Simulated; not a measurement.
# Ta6N10, PBEsol: a self-consistent calculation at fixed positions

Program: an electronic-structure code (development build), plane waves with its own PAW datasets. The cell is strained, with displaced atoms. It was generated, and needn't be a real material.

## Input

Lengths are in Å, energies in eV and positions fractional. Keys for the starting density, mixing and convergence are left out.

```yaml
crystal:
  lattice:
    - [3.943936, -0.016853, 0.006992]
    - [1.99411, -5.079266, 0.027357]
    - [-0.018465, 0.047957, -10.436725]
  atoms:
    - { symbol: Ta, position: [0.197352, 0.623947, 0.757561] }
    - { symbol: Ta, position: [0.767978, 0.401774, 0.264417] }
    - { symbol: Ta, position: [0.165883, 0.741349, 0.42379] }
    - { symbol: Ta, position: [0.874091, 0.288214, 0.960436] }
    - { symbol: Ta, position: [0.907255, 0.240587, 0.568735] }
    - { symbol: Ta, position: [0.101954, 0.749276, 0.055839] }
    - { symbol: "N", position: [0.758705, 0.450681, 0.758516] }
    - { symbol: "N", position: [0.202032, 0.538685, 0.246726] }
    - { symbol: "N", position: [0.006512, 0.913841, 0.894239] }
    - { symbol: "N", position: [0.930994, 0.118362, 0.375797] }
    - { symbol: "N", position: [0.929871, 0.092798, 0.119644] }
    - { symbol: "N", position: [0.040606, 0.87534, 0.60943] }
    - { symbol: "N", position: [0.301425, 0.367453, 0.928049] }
    - { symbol: "N", position: [0.675783, 0.62111, 0.41174] }
    - { symbol: "N", position: [0.687598, 0.641107, 0.072604] }
    - { symbol: "N", position: [0.319459, 0.396707, 0.576091] }
kpoints:
  mp_grid: { grid: [5, 4, 2], shift: [0.0, 0.5, 0.5] }
magnetization:
  spin_polarized: false
scf:
  occupations: { method: cold, width: 0.2305 }
  lower_state_search: "off"
hamiltonian:
  pseudopotentials: { kind: paw }
  xc: pbesol
basis:
  ecutwfc: 420
```

## Result

- Free energy: -62639.0494 eV per cell, -3914.9406 eV per atom (its zero depends on the PAW datasets)
- Energy extrapolated to zero smearing: -62639.0494 eV per cell
- Valence electrons: 128
- k-points at the start of the run: 20
- Spin: not polarised

Electrons near each atom are the smooth valence density's integral over a sphere (radii in Å: Ta 1.40, N 1.02). The spheres may overlap, only waves up to 11 Å⁻¹ are summed, and the values aren't ionic charges.

| Atom | Electrons |
|---|---|
| Ta 1 | 11.45 |
| Ta 2 | 12.01 |
| Ta 3 | 11.82 |
| Ta 4 | 11.91 |
| Ta 5 | 11.52 |
| Ta 6 | 12.15 |
| N 7 | 4.92 |
| N 8 | 5.02 |
| N 9 | 5.14 |
| N 10 | 5.17 |
| N 11 | 5.17 |
| N 12 | 5.12 |
| N 13 | 5.06 |
| N 14 | 5.22 |
| N 15 | 5.07 |
| N 16 | 4.94 |

Long-wave Fourier components of the smooth valence density, as its integral over the cell times exp(-iG·r), in electrons:

| h k l | d, Å | Re | Im |
|---|---|---|---|
| 0 0 1 | 10.436 | 1.73 | -2.67 |
| 0 0 2 | 5.218 | 12.4 | 2.20 |
| 0 1 0 | 5.071 | -24.3 | 1.68 |
| 0 1 -1 | 4.577 | -3.26 | 0.10 |
| 0 1 1 | 4.544 | 2.17 | 1.04 |
| 1 1 0 | 3.686 | 37.0 | 0.21 |
| 1 0 0 | 3.665 | 35.9 | 1.06 |
| 0 1 -2 | 3.654 | 14.7 | 2.24 |
| 0 1 2 | 3.620 | 11.5 | -4.71 |
| 1 1 -1 | 3.483 | 4.71 | 3.80 |
| 0 0 3 | 3.479 | 8.26 | -0.64 |
| 1 1 1 | 3.469 | -11.1 | 0.64 |
| 1 0 1 | 3.458 | 11.5 | 3.78 |
| 1 0 -1 | 3.458 | -6.33 | 1.90 |

This state isn't known to be the ground state.
